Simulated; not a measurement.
# CsCrCl3, HSE06: a self-consistent calculation at fixed positions

Program: an electronic-structure code (development build), plane waves with its own PAW datasets. The cell is a known structure type with other elements put in, at an estimated volume. It was generated, and needn't be a real material.

## Input

Lengths are in Å, energies in eV and positions fractional. Keys for the starting density, mixing and convergence are left out.

```yaml
crystal:
  lattice:
    - [5.02574434, 0.0, 0.0]
    - [0.0, 5.02574434, 0.0]
    - [0.0, 0.0, 5.02574434]
  atoms:
    - { symbol: Cs, position: [0.0, 0.0, 0.0], spin: 0.0 }
    - { symbol: Cr, position: [0.5, 0.5, 0.5], spin: 3.0 }
    - { symbol: Cl, position: [0.0, 0.5, 0.5], spin: 0.0 }
    - { symbol: Cl, position: [0.5, 0.0, 0.5], spin: 0.0 }
    - { symbol: Cl, position: [0.5, 0.5, 0.0], spin: 0.0 }
kpoints:
  mp_grid: { grid: [2, 2, 2], shift: [0, 0, 0] }
magnetization:
  spin_polarized: true
scf:
  occupations: { method: fermi_dirac }
  lower_state_search: full
hamiltonian:
  pseudopotentials: { kind: paw }
  xc: hse06
basis:
  ecutwfc: 420
```

## Result

The hybrid ran on the mesh above. Its free energy and density were then corrected to a 4×4×4 mesh, by adding the change that a PBE run showed between the two meshes.

- Free energy: -12301.0368 eV per cell, -2460.2074 eV per atom (its zero depends on the PAW datasets)
- Valence electrons: 44
- Spin: collinear
- Total spin moment of the cell: about 4.0 μB

Electrons near each atom are the smooth valence density's integral over a sphere (radii in Å: Cs 1.40, Cr 1.40, Cl 1.28). The spheres may overlap, only waves up to 11 Å⁻¹ are summed, and the values aren't ionic charges. The spin moments are the program's own, from other spheres that don't overlap.

| Atom | Electrons | Spin moment, μB |
|---|---|---|
| Cs 1 | 6.70 | 0.00 |
| Cr 2 | 12.92 | 3.60 |
| Cl 3 | 6.28 | -0.01 |
| Cl 4 | 6.28 | -0.01 |
| Cl 5 | 6.28 | -0.01 |

Long-wave Fourier components of the smooth valence density, as its integral over the cell times exp(-iG·r), in electrons:

| h k l | d, Å | Re | Im |
|---|---|---|---|
| 0 0 1 | 5.026 | -11.4 | 0.00 |
| 0 1 0 | 5.026 | -11.4 | 0.00 |
| 1 0 0 | 5.026 | -11.4 | 0.00 |
| 0 1 1 | 3.554 | 9.87 | 0.00 |
| 0 1 -1 | 3.554 | 9.87 | 0.00 |
| 1 0 1 | 3.554 | 9.87 | 0.00 |
| 1 0 -1 | 3.554 | 9.87 | 0.00 |
| 1 1 0 | 3.554 | 9.87 | 0.00 |
| 1 -1 0 | 3.554 | 9.87 | 0.00 |
| 1 1 1 | 2.902 | 3.72 | 0.00 |
| 1 1 -1 | 2.902 | 3.72 | 0.00 |
| 1 -1 1 | 2.902 | 3.72 | 0.00 |
| 1 -1 -1 | 2.902 | 3.72 | 0.00 |
| 0 0 2 | 2.513 | 17.9 | 0.00 |

This state isn't known to be the ground state.
